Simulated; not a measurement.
# LaRh3Si, PBEsol: a self-consistent calculation at fixed positions

Program: an electronic-structure code (development build), plane waves with its own PAW datasets. The cell is a known structure type with other elements put in, at an estimated volume. It was generated, and needn't be a real material.

## Input

Lengths are in Å, energies in eV and positions fractional. Keys for the starting density, mixing and convergence are left out.

```yaml
crystal:
  lattice:
    - [4.38782, 0.0, 0.0]
    - [0.0, 4.38782, 0.0]
    - [0.0, 0.0, 4.38782]
  atoms:
    - { symbol: La, position: [0.0, 0.0, 0.0] }
    - { symbol: Rh, position: [0.0, 0.5, 0.5] }
    - { symbol: Rh, position: [0.5, 0.0, 0.5] }
    - { symbol: Rh, position: [0.5, 0.5, 0.0] }
    - { symbol: Si, position: [0.5, 0.5, 0.5] }
kpoints:
  mp_grid: { grid: [4, 4, 4], shift: [0.0, 0.0, 0.0] }
magnetization:
  spin_polarized: false
scf:
  occupations: { method: methfessel_paxton, width: 0.0612 }
  lower_state_search: "off"
hamiltonian:
  pseudopotentials: { kind: paw }
  xc: pbesol
basis:
  ecutwfc: 420
```

## Result

- Free energy: -25801.9556 eV per cell, -5160.3911 eV per atom (its zero depends on the PAW datasets)
- Energy extrapolated to zero smearing: -25801.9554 eV per cell
- Valence electrons: 66
- k-points at the start of the run: 10
- Spin: not polarised

Electrons near each atom are the smooth valence density's integral over a sphere (radii in Å: La 1.40, Rh 1.40, Si 1.40). The spheres may overlap, only waves up to 11 Å⁻¹ are summed, and the values aren't ionic charges.

| Atom | Electrons |
|---|---|
| La 1 | 8.27 |
| Rh 2 | 16.55 |
| Rh 3 | 16.55 |
| Rh 4 | 16.55 |
| Si 5 | 5.24 |

Long-wave Fourier components of the smooth valence density, as its integral over the cell times exp(-iG·r), in electrons:

| h k l | d, Å | Re | Im |
|---|---|---|---|
| 0 0 1 | 4.388 | -9.19 | 0.00 |
| 0 1 0 | 4.388 | -9.19 | 0.00 |
| 1 0 0 | 4.388 | -9.19 | 0.00 |
| 0 1 1 | 3.103 | -5.64 | 0.00 |
| 0 1 -1 | 3.103 | -5.64 | 0.00 |
| 1 0 1 | 3.103 | -5.64 | 0.00 |
| 1 0 -1 | 3.103 | -5.64 | 0.00 |
| 1 1 0 | 3.103 | -5.64 | 0.00 |
| 1 -1 0 | 3.103 | -5.64 | 0.00 |
| 1 1 1 | 2.533 | 29.5 | 0.00 |
| 1 1 -1 | 2.533 | 29.5 | 0.00 |
| 1 -1 1 | 2.533 | 29.5 | 0.00 |
| 1 -1 -1 | 2.533 | 29.5 | 0.00 |
| 0 0 2 | 2.194 | 25.0 | 0.00 |

This state isn't known to be the ground state.
